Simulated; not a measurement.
# IBr2Cl2, r2SCAN: a self-consistent calculation at fixed positions

Program: an electronic-structure code (development build), plane waves with its own PAW datasets. The cell is a crystal's, with a point defect. It was generated, and needn't be a real material.

## Input

Lengths are in Å, energies in eV and positions fractional. Keys for the starting density, mixing and convergence are left out.

```yaml
crystal:
  lattice:
    - [4.425486, 0.00702, 0.006179]
    - [0.006261, 3.976896, -0.006123]
    - [0.0132, -0.014666, 9.550941]
  atoms:
    - { symbol: I, position: [0.503616, 0.006936, 0.891685] }
    - { symbol: Br, position: [0.015901, 0.997379, 0.981873] }
    - { symbol: Br, position: [0.50282, 0.500837, 0.020224] }
    - { symbol: Cl, position: [0.992931, 0.001212, 0.336259] }
    - { symbol: Cl, position: [0.497063, 0.504686, 0.665653] }
kpoints:
  mp_grid: { grid: [4, 5, 2], shift: [0.0, 0.5, 0.0] }
magnetization:
  spin_polarized: false
scf:
  occupations: { method: fermi_dirac }
  lower_state_search: "off"
hamiltonian:
  pseudopotentials: { kind: paw }
  xc: r2scan
basis:
  ecutwfc: 500
```

## Result

- Free energy: -15273.6991 eV per cell, -3054.7398 eV per atom (its zero depends on the PAW datasets)
- Energy extrapolated to zero smearing: -15273.6310 eV per cell
- Valence electrons: 45
- k-points at the start of the run: 22
- Spin: not polarised

Electrons near each atom are the smooth valence density's integral over a sphere (radii in Å: I 1.40, Br 1.40, Cl 1.28). The spheres may overlap, only waves up to 11 Å⁻¹ are summed, and the values aren't ionic charges.

| Atom | Electrons |
|---|---|
| I 1 | 15.47 |
| Br 2 | 6.50 |
| Br 3 | 6.54 |
| Cl 4 | 5.97 |
| Cl 5 | 6.08 |

Long-wave Fourier components of the smooth valence density, as its integral over the cell times exp(-iG·r), in electrons:

| h k l | d, Å | Re | Im |
|---|---|---|---|
| 0 0 1 | 9.551 | 17.9 | 9.81 |
| 0 0 2 | 4.775 | 6.97 | 13.0 |
| 1 0 0 | 4.426 | -12.7 | 0.05 |
| 1 0 1 | 4.020 | -9.33 | -15.1 |
| 1 0 -1 | 4.011 | -9.61 | 14.7 |
| 0 1 0 | 3.977 | 12.0 | -0.34 |
| 0 1 -1 | 3.675 | 8.71 | -0.81 |
| 0 1 1 | 3.667 | 9.03 | 0.09 |
| 1 0 2 | 3.251 | -2.43 | -2.47 |
| 1 0 -2 | 3.241 | -1.71 | 1.98 |
| 0 0 3 | 3.184 | 8.84 | 9.25 |
| 0 1 -2 | 3.061 | 1.75 | -17.6 |
| 0 1 2 | 3.051 | 2.80 | 17.4 |
| 1 1 0 | 2.963 | 2.41 | 0.45 |

This state isn't known to be the ground state.
